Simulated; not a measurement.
# Mo2Au2Na4, a composed functional: a self-consistent calculation at fixed positions

Program: an electronic-structure code (development build), plane waves with its own PAW datasets. The cell is a known structure type with other elements put in, at an estimated volume. It was generated, and needn't be a real material.

## Input

Lengths are in Å, energies in eV and positions fractional. Keys for the starting density, mixing and convergence are left out.

```yaml
crystal:
  lattice:
    - [4.441543, 3.619673, 0.0]
    - [4.441543, -3.619673, 0.0]
    - [0.0, 0.0, -5.591778]
  atoms:
    - { symbol: Mo, position: [0.2076, 0.7924, 0.75] }
    - { symbol: Mo, position: [0.7924, 0.2076, 0.25] }
    - { symbol: Au, position: [0.5, 0.5, 0.0] }
    - { symbol: Au, position: [0.5, 0.5, 0.5] }
    - { symbol: Na, position: [0.6614, 0.9836, 0.75] }
    - { symbol: Na, position: [0.3386, 0.0164, 0.25] }
    - { symbol: Na, position: [0.9836, 0.6614, 0.25] }
    - { symbol: Na, position: [0.0164, 0.3386, 0.75] }
kpoints:
  mp_grid: { grid: [3, 3, 3], shift: [0.0, 0.0, 0.5] }
magnetization:
  spin_polarized: false
scf:
  occupations: { method: fermi_dirac }
  lower_state_search: "off"
hamiltonian:
  pseudopotentials: { kind: paw }
  xc: { exchange: r2scan, correlation: pbe }
basis:
  ecutwfc: 500
```

## Result

- Free energy: -42202.6077 eV per cell, -5275.3260 eV per atom (its zero depends on the PAW datasets)
- Energy extrapolated to zero smearing: -42202.4339 eV per cell
- Valence electrons: 102
- k-points at the start of the run: 8
- Spin: not polarised

Electrons near each atom are the smooth valence density's integral over a sphere (radii in Å: Mo 1.40, Au 1.40, Na 1.40). The spheres may overlap, only waves up to 11 Å⁻¹ are summed, and the values aren't ionic charges.

| Atom | Electrons |
|---|---|
| Mo 1 | 12.49 |
| Mo 2 | 12.49 |
| Au 3 | 18.00 |
| Au 4 | 18.00 |
| Na 5 | 8.34 |
| Na 6 | 8.34 |
| Na 7 | 8.34 |
| Na 8 | 8.34 |

Long-wave Fourier components of the smooth valence density, as its integral over the cell times exp(-iG·r), in electrons:

| h k l | d, Å | Re | Im |
|---|---|---|---|
| 0 1 0 | 5.612 | -19.3 | 0.00 |
| 1 0 0 | 5.612 | -19.3 | 0.00 |
| 1 1 0 | 4.441 | 32.3 | 0.00 |
| 0 1 1 | 3.961 | -7.80 | 0.00 |
| 0 1 -1 | 3.961 | 7.80 | 0.00 |
| 1 0 1 | 3.961 | 7.80 | 0.00 |
| 1 0 -1 | 3.961 | -7.80 | 0.00 |
| 1 -1 0 | 3.620 | -1.32 | 0.00 |
| 1 -1 1 | 3.039 | -16.1 | 0.00 |
| 1 -1 -1 | 3.039 | 16.1 | 0.00 |
| 0 2 0 | 2.806 | 16.6 | 0.00 |
| 2 0 0 | 2.806 | 16.6 | 0.00 |
| 0 0 2 | 2.796 | -18.1 | 0.00 |
| 1 2 0 | 2.741 | -30.9 | 0.00 |

This state isn't known to be the ground state.
